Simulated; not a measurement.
# Fe6In6Rh, PBE: a self-consistent calculation at fixed positions

Program: an electronic-structure code (development build), plane waves with its own PAW datasets. The cell is a slab in vacuum. It was generated, and needn't be a real material.

## Input

Lengths are in Å, energies in eV and positions fractional. Keys for the starting density, mixing and convergence are left out.

```yaml
crystal:
  lattice:
    - [8.948618, 0.0, 0.0]
    - [0.261418, -5.297181, 0.0]
    - [0.0, 0.0, 20.06689999]
  atoms:
    - { symbol: Fe, position: [0.581405, 0.090822, 0.46931718] }
    - { symbol: Fe, position: [0.074565, 0.588037, 0.45899571] }
    - { symbol: In, position: [0.731072, 0.114307, 0.57641689] }
    - { symbol: In, position: [0.399084, 0.076559, 0.57168741] }
    - { symbol: In, position: [0.064479, 0.072134, 0.50561629] }
    - { symbol: In, position: [0.585151, 0.587492, 0.42358312] }
    - { symbol: Rh, position: [0.572565, 0.58997, 0.57279645] }
    - { symbol: In, position: [0.221374, 0.59272, 0.57226382] }
    - { symbol: In, position: [0.918436, 0.592908, 0.57106181] }
    - { symbol: Fe, position: [0.827401, 0.33878, 0.46184959] }
    - { symbol: Fe, position: [0.82855, 0.855583, 0.46228745] }
    - { symbol: Fe, position: [0.333203, 0.825636, 0.46161566] }
    - { symbol: Fe, position: [0.332004, 0.327642, 0.46067697] }
kpoints:
  mp_grid: { grid: [2, 4, 1], shift: [0.0, 0.5, 0.0] }
magnetization:
  spin_polarized: false
scf:
  occupations: { method: fermi_dirac }
  lower_state_search: "off"
hamiltonian:
  pseudopotentials: { kind: paw }
  xc: pbe
efield:
  axis: 3
  dipole_correction: true
basis:
  ecutwfc: 420
```

## Result

- Free energy: -66859.8378 eV per cell, -5143.0644 eV per atom (its zero depends on the PAW datasets)
- Energy extrapolated to zero smearing: -66859.3507 eV per cell
- Valence electrons: 191
- k-points at the start of the run: 4
- Spin: not polarised

Electrons near each atom are the smooth valence density's integral over a sphere (radii in Å: Fe 1.40, In 1.40, Rh 1.40). The spheres may overlap, only waves up to 11 Å⁻¹ are summed, and the values aren't ionic charges.

| Atom | Electrons |
|---|---|
| Fe 1 | 15.62 |
| Fe 2 | 15.52 |
| In 3 | 11.51 |
| In 4 | 11.53 |
| In 5 | 11.55 |
| In 6 | 11.52 |
| Rh 7 | 15.88 |
| In 8 | 11.53 |
| In 9 | 11.55 |
| Fe 10 | 15.56 |
| Fe 11 | 15.57 |
| Fe 12 | 15.47 |
| Fe 13 | 15.45 |

Long-wave Fourier components of the smooth valence density, as its integral over the cell times exp(-iG·r), in electrons:

| h k l | d, Å | Re | Im |
|---|---|---|---|
| 0 0 1 | 20.067 | -178 | 2.33 |
| 0 0 2 | 10.033 | 141 | -0.35 |
| 1 0 0 | 8.938 | -12.7 | 8.37 |
| 1 0 1 | 8.165 | 9.93 | -8.31 |
| 1 0 -1 | 8.165 | 10.5 | -5.67 |
| 0 0 3 | 6.689 | -92.3 | -8.10 |
| 1 0 2 | 6.674 | -3.26 | 5.69 |
| 1 0 -2 | 6.674 | -4.15 | 0.97 |
| 1 0 3 | 5.355 | -5.05 | -1.56 |
| 1 0 -3 | 5.355 | -4.36 | 4.18 |
| 0 1 0 | 5.297 | -11.2 | 7.50 |
| 0 1 1 | 5.122 | 8.36 | -6.44 |
| 0 1 -1 | 5.122 | 9.09 | -5.71 |
| 0 0 4 | 5.017 | 41.9 | 22.2 |

This state isn't known to be the ground state.
